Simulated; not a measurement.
# Si2Pt2Th, r2SCAN: a self-consistent calculation at fixed positions

Program: an electronic-structure code (development build), plane waves with its own PAW datasets. The cell matches entry 1538199 of the Crystallography Open Database, at 1.001 times its volume per atom.

## Input

Lengths are in Å, energies in eV and positions fractional. Keys for the starting density, mixing and convergence are left out.

```yaml
crystal:
  lattice:
    - [0.0, 4.255902, 0.0]
    - [4.255902, 0.0, 0.0]
    - [2.127951, 2.127951, -4.893122]
  atoms:
    - { symbol: Si, position: [0.375, 0.375, 0.25] }
    - { symbol: Si, position: [0.625, 0.625, 0.75] }
    - { symbol: Pt, position: [0.75, 0.25, 0.5] }
    - { symbol: Pt, position: [0.25, 0.75, 0.5] }
    - { symbol: Th, position: [0.0, 0.0, 0.0] }
kpoints:
  mp_grid: { grid: [5, 5, 4], shift: [0.5, 0.5, 0.5] }
magnetization:
  spin_polarized: false
scf:
  occupations: { method: fermi_dirac }
  lower_state_search: "off"
hamiltonian:
  pseudopotentials: { kind: paw }
  xc: r2scan
basis:
  ecutwfc: 500
```

## Result

- Free energy: -39601.6499 eV per cell, -7920.3300 eV per atom (its zero depends on the PAW datasets)
- Energy extrapolated to zero smearing: -39601.6151 eV per cell
- Valence electrons: 56
- k-points at the start of the run: 30
- Spin: not polarised

Electrons near each atom are the smooth valence density's integral over a sphere (radii in Å: Si 1.40, Pt 1.40, Th 1.40). The spheres may overlap, only waves up to 11 Å⁻¹ are summed, and the values aren't ionic charges.

| Atom | Electrons |
|---|---|
| Si 1 | 3.84 |
| Si 2 | 3.84 |
| Pt 3 | 17.33 |
| Pt 4 | 17.33 |
| Th 5 | 8.49 |

Long-wave Fourier components of the smooth valence density, as its integral over the cell times exp(-iG·r), in electrons:

| h k l | d, Å | Re | Im |
|---|---|---|---|
| 0 0 1 | 4.893 | -21.9 | 0.00 |
| 0 1 0 | 3.903 | 3.16 | 0.00 |
| 0 1 1 | 3.903 | 3.16 | 0.00 |
| 1 0 0 | 3.903 | 3.16 | 0.00 |
| 1 0 1 | 3.903 | 3.16 | 0.00 |
| 1 1 1 | 3.009 | -16.0 | 0.00 |
| 1 -1 0 | 3.009 | -16.0 | 0.00 |
| 0 1 2 | 2.589 | 3.48 | 0.00 |
| 0 1 -1 | 2.589 | 3.47 | 0.00 |
| 1 0 2 | 2.589 | 3.48 | 0.00 |
| 1 0 -1 | 2.589 | 3.47 | 0.00 |
| 1 1 0 | 2.563 | 21.0 | 0.00 |
| 1 1 2 | 2.563 | 21.0 | 0.00 |
| 1 -1 1 | 2.563 | 21.0 | 0.00 |

This state isn't known to be the ground state.
